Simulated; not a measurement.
# Ti4InSm, r2SCAN +U: a self-consistent calculation at fixed positions

Program: an electronic-structure code (development build), plane waves with its own PAW datasets. The cell is a known structure type with other elements put in, at an estimated volume. It was generated, and needn't be a real material.

## Input

Lengths are in Å, energies in eV and positions fractional. Keys for the starting density, mixing and convergence are left out.

```yaml
crystal:
  lattice:
    - [0.0, 3.67420715, 3.67420715]
    - [3.67420715, 0.0, 3.67420715]
    - [3.67420715, 3.67420715, 0.0]
  atoms:
    - { symbol: Ti, position: [0.6254, 0.6254, 0.6254], spin: 1.0 }
    - { symbol: Ti, position: [0.1238, 0.6254, 0.6254], spin: 1.0 }
    - { symbol: Ti, position: [0.6254, 0.6254, 0.1238], spin: 1.0 }
    - { symbol: Ti, position: [0.6254, 0.1238, 0.6254], spin: 1.0 }
    - { symbol: In, position: [0.0, 0.0, 0.0], spin: 0.0 }
    - { symbol: Sm, position: [0.25, 0.25, 0.25], spin: 5.0 }
kpoints:
  mp_grid: { grid: [4, 4, 4], shift: [0.0, 0.0, 0.0] }
magnetization:
  spin_polarized: true
scf:
  occupations: { method: fermi_dirac }
hamiltonian:
  pseudopotentials: { kind: paw }
  xc: r2scan
  hubbard:
    projectors: all-electron-ortho-atomic
    sites: [{ species: Sm, l: f, u: 3.28, j: 0.51 }]
basis:
  ecutwfc: 500
```

## Result

- Free energy: -23884.4380 eV per cell, -3980.7397 eV per atom (its zero depends on the PAW datasets)
- Energy extrapolated to zero smearing: -23884.3439 eV per cell
- Valence electrons: 77
- k-points at the start of the run: 36 (the crystal's symmetry wasn't imposed)
- Spin: collinear
- Total spin moment of the cell: about 9.9 μB

Electrons near each atom are the smooth valence density's integral over a sphere (radii in Å: Ti 1.40, In 1.40, Sm 1.40). The spheres may overlap, only waves up to 11 Å⁻¹ are summed, and the values aren't ionic charges. The spin moments are the program's own, from other spheres that don't overlap.

| Atom | Electrons | Spin moment, μB |
|---|---|---|
| Ti 1 | 11.36 | 0.69 |
| Ti 2 | 11.36 | 0.69 |
| Ti 3 | 11.36 | 0.70 |
| Ti 4 | 11.36 | 0.69 |
| In 5 | 11.79 | -0.05 |
| Sm 6 | 14.03 | 5.52 |

Eigenvalues of the Hubbard occupation matrices (spin up; spin down):

- Sm 6 4f: 0.05 0.10 0.99 0.99 1.00 1.00 1.00; 0.00 0.00 0.00 0.00 0.00 0.01 0.01

Long-wave Fourier components of the smooth valence density, as its integral over the cell times exp(-iG·r), in electrons:

| h k l | d, Å | Re | Im |
|---|---|---|---|
| 0 0 1 | 4.243 | -3.23 | 1.68 |
| 0 1 0 | 4.243 | -3.23 | 1.68 |
| 1 0 0 | 4.243 | -3.23 | 1.68 |
| 1 1 1 | 4.243 | -3.23 | -1.68 |
| 0 1 1 | 3.674 | -1.55 | 0.00 |
| 1 0 1 | 3.674 | -1.55 | 0.00 |
| 1 1 0 | 3.674 | -1.55 | 0.00 |
| 0 1 -1 | 2.598 | 14.1 | 0.00 |
| 1 0 -1 | 2.598 | 14.1 | 0.00 |
| 1 1 2 | 2.598 | 14.1 | 0.00 |
| 1 2 1 | 2.598 | 14.1 | 0.00 |
| 1 -1 0 | 2.598 | 14.1 | 0.00 |
| 2 1 1 | 2.598 | 14.1 | 0.00 |
| 0 1 2 | 2.216 | 13.1 | 13.6 |

This state isn't known to be the ground state. An open f shell has many self-consistent states, and a run often ends in a higher one.
